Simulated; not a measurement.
# CsHgF3, BLYP: a self-consistent calculation at fixed positions

Program: an electronic-structure code (development build), plane waves with its own PAW datasets. The cell is strained, with displaced atoms. It was generated, and needn't be a real material.

## Input

Lengths are in Å, energies in eV and positions fractional. Keys for the starting density, mixing and convergence are left out.

```yaml
crystal:
  lattice:
    - [4.45788, -0.075084, 0.015032]
    - [-0.075084, 4.775941, -0.091663]
    - [0.015032, -0.091663, 4.651808]
  atoms:
    - { symbol: Cs, position: [0.960798, 0.943028, 0.990328] }
    - { symbol: Hg, position: [0.489571, 0.460048, 0.462091] }
    - { symbol: F, position: [0.009958, 0.532503, 0.535904] }
    - { symbol: F, position: [0.478439, 0.96689, 0.48361] }
    - { symbol: F, position: [0.48915, 0.486747, 0.998366] }
kpoints:
  mp_grid: { grid: [4, 4, 4], shift: [0.5, 0.0, 0.5] }
magnetization:
  spin_polarized: false
scf:
  occupations: { method: fermi_dirac }
  lower_state_search: "off"
hamiltonian:
  pseudopotentials: { kind: paw }
  xc: blyp
basis:
  ecutwfc: 420
```

## Result

- Free energy: -21964.1751 eV per cell, -4392.8350 eV per atom (its zero depends on the PAW datasets)
- Energy extrapolated to zero smearing: -21964.1750 eV per cell
- Valence electrons: 50
- k-points at the start of the run: 32
- Spin: not polarised

Electrons near each atom are the smooth valence density's integral over a sphere (radii in Å: Cs 1.40, Hg 1.40, F 0.96). The spheres may overlap, only waves up to 11 Å⁻¹ are summed, and the values aren't ionic charges.

| Atom | Electrons |
|---|---|
| Cs 1 | 6.69 |
| Hg 2 | 18.38 |
| F 3 | 6.67 |
| F 4 | 6.64 |
| F 5 | 6.66 |

Long-wave Fourier components of the smooth valence density, as the integral over the cell of the density times exp(-iG·r), in electrons:

| h k l | d, Å | Re | Im |
|---|---|---|---|
| 0 1 0 | 4.771 | -16.8 | 0.06 |
| 0 0 1 | 4.649 | -16.3 | -2.59 |
| 1 0 0 | 4.456 | -16.9 | -1.44 |
| 0 1 -1 | 3.396 | 11.4 | 0.36 |
| 1 -1 0 | 3.311 | 11.0 | -3.38 |
| 0 1 1 | 3.267 | 8.95 | 2.96 |
| 1 0 1 | 3.226 | 10.2 | 7.50 |
| 1 0 -1 | 3.208 | 10.7 | -2.70 |
| 1 1 0 | 3.205 | 10.0 | 6.45 |
| 1 -1 1 | 2.737 | 6.56 | -1.01 |
| 1 1 -1 | 2.666 | 5.92 | 2.03 |
| 1 -1 -1 | 2.658 | 6.94 | 5.08 |
| 1 1 1 | 2.612 | 6.33 | -3.89 |
| 0 2 0 | 2.386 | 23.3 | 6.70 |

This state isn't known to be the ground state.
